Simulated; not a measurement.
# B6Si, PBE: a self-consistent calculation at fixed positions

Program: an electronic-structure code (development build), plane waves with its own PAW datasets. The cell matches entry 1511645 of the Crystallography Open Database, at 1.046 times its volume per atom.

## Input

Lengths are in Å, energies in eV and positions fractional. Keys for the starting density, mixing and convergence are left out.

```yaml
crystal:
  lattice:
    - [4.192402, 0.0, 0.0]
    - [0.0, 4.192402, 0.0]
    - [0.0, 0.0, 4.192402]
  atoms:
    - { symbol: B, position: [0.21, 0.5, 0.5] }
    - { symbol: B, position: [0.5, 0.21, 0.5] }
    - { symbol: B, position: [0.79, 0.5, 0.5] }
    - { symbol: B, position: [0.5, 0.79, 0.5] }
    - { symbol: B, position: [0.5, 0.5, 0.21] }
    - { symbol: B, position: [0.5, 0.5, 0.79] }
    - { symbol: Si, position: [0.0, 0.0, 0.0] }
kpoints:
  mp_grid: { grid: [4, 4, 4], shift: [0.5, 0.5, 0.5] }
magnetization:
  spin_polarized: false
scf:
  occupations: { method: cold, width: 0.0714 }
  lower_state_search: "off"
hamiltonian:
  pseudopotentials: { kind: paw }
  xc: pbe
basis:
  ecutwfc: 420
```

## Result

- Free energy: -1567.8481 eV per cell, -223.9783 eV per atom (its zero depends on the PAW datasets)
- Energy extrapolated to zero smearing: -1567.8481 eV per cell
- Valence electrons: 22
- k-points at the start of the run: 4
- Spin: not polarised

Electrons near each atom are the smooth valence density's integral over a sphere (radii in Å: B 1.15, Si 1.40). The spheres may overlap, only waves up to 11 Å⁻¹ are summed, and the values aren't ionic charges.

| Atom | Electrons |
|---|---|
| B 1 | 3.54 |
| B 2 | 3.54 |
| B 3 | 3.54 |
| B 4 | 3.54 |
| B 5 | 3.54 |
| B 6 | 3.54 |
| Si 7 | 2.39 |

Long-wave Fourier components of the smooth valence density, as its integral over the cell times exp(-iG·r), in electrons:

| h k l | d, Å | Re | Im |
|---|---|---|---|
| 0 0 1 | 4.192 | -5.38 | 0.00 |
| 0 1 0 | 4.192 | -5.38 | 0.00 |
| 1 0 0 | 4.192 | -5.38 | 0.00 |
| 0 1 1 | 2.965 | 2.24 | 0.00 |
| 0 1 -1 | 2.965 | 2.24 | 0.00 |
| 1 0 1 | 2.965 | 2.24 | 0.00 |
| 1 0 -1 | 2.965 | 2.24 | 0.00 |
| 1 1 0 | 2.965 | 2.24 | 0.00 |
| 1 -1 0 | 2.965 | 2.24 | 0.00 |
| 1 1 1 | 2.421 | 1.78 | 0.00 |
| 1 1 -1 | 2.421 | 1.78 | 0.00 |
| 1 -1 1 | 2.421 | 1.78 | 0.00 |
| 1 -1 -1 | 2.421 | 1.78 | 0.00 |
| 0 0 2 | 2.096 | 1.58 | 0.00 |

This state isn't known to be the ground state.
